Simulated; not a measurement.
# Ni2C2O6, r2SCAN: a self-consistent calculation at fixed positions

Program: an electronic-structure code (development build), plane waves with its own PAW datasets. The cell is strained, with displaced atoms. It was generated, and needn't be a real material.

## Input

Lengths are in Å, energies in eV and positions fractional. Keys for the starting density, mixing and convergence are left out.

```yaml
crystal:
  lattice:
    - [4.643242, 0.009928, 0.010574]
    - [-2.313023, 4.030804, -0.010349]
    - [-2.307493, 1.334064, 4.951492]
  atoms:
    - { symbol: Ni, position: [0.019162, 0.033035, 0.007804] }
    - { symbol: Ni, position: [0.496431, 0.501064, 0.515986] }
    - { symbol: C, position: [0.234305, 0.7521, 0.753691] }
    - { symbol: C, position: [0.756463, 0.261788, 0.250403] }
    - { symbol: O, position: [0.987073, 0.459784, 0.751149] }
    - { symbol: O, position: [0.525112, 0.768321, 0.753519] }
    - { symbol: O, position: [0.247126, 0.047211, 0.73747] }
    - { symbol: O, position: [0.028577, 0.533788, 0.237869] }
    - { symbol: O, position: [0.49006, 0.257012, 0.239113] }
    - { symbol: O, position: [0.75572, 0.963429, 0.276446] }
kpoints:
  mp_grid: { grid: [5, 5, 4], shift: [0.0, 0.5, 0.0] }
magnetization:
  spin_polarized: false
scf:
  occupations: { method: fermi_dirac }
  lower_state_search: "off"
hamiltonian:
  pseudopotentials: { kind: paw }
  xc: r2scan
basis:
  ecutwfc: 500
```

## Result

- Free energy: -15599.9407 eV per cell, -1559.9941 eV per atom (its zero depends on the PAW datasets)
- Energy extrapolated to zero smearing: -15599.7974 eV per cell
- Valence electrons: 80
- k-points at the start of the run: 51
- Spin: not polarised

Electrons near each atom are the smooth valence density's integral over a sphere (radii in Å: Ni 1.38, C 1.06, O 0.95). The spheres may overlap, only waves up to 11 Å⁻¹ are summed, and the values aren't ionic charges.

| Atom | Electrons |
|---|---|
| Ni 1 | 17.51 |
| Ni 2 | 17.43 |
| C 3 | 5.78 |
| C 4 | 6.20 |
| O 5 | 6.00 |
| O 6 | 5.93 |
| O 7 | 5.95 |
| O 8 | 5.99 |
| O 9 | 6.12 |
| O 10 | 5.92 |

Long-wave Fourier components of the smooth valence density, as the integral over the cell of the density times exp(-iG·r), in electrons:

| h k l | d, Å | Re | Im |
|---|---|---|---|
| 0 0 1 | 4.958 | -0.26 | 0.86 |
| 0 1 0 | 3.897 | -0.18 | -3.51 |
| 1 0 0 | 3.894 | 0.45 | -2.10 |
| 1 -1 -1 | 3.873 | 0.52 | -0.60 |
| 0 1 1 | 3.543 | 17.2 | -4.40 |
| 1 -1 0 | 3.542 | 18.1 | 2.13 |
| 1 0 -1 | 3.541 | 16.7 | 0.05 |
| 0 1 -1 | 2.738 | 32.0 | -1.81 |
| 1 0 1 | 2.737 | 35.3 | -3.51 |
| 1 -1 -2 | 2.722 | 36.6 | 4.48 |
| 0 0 2 | 2.479 | -1.80 | -3.82 |
| 1 -1 1 | 2.397 | -1.55 | 0.83 |
| 0 1 2 | 2.392 | -1.22 | 0.50 |
| 1 0 -2 | 2.391 | 1.82 | -2.69 |

This state isn't known to be the ground state. Spin polarisation was switched off, and a magnetic state may lie much lower.
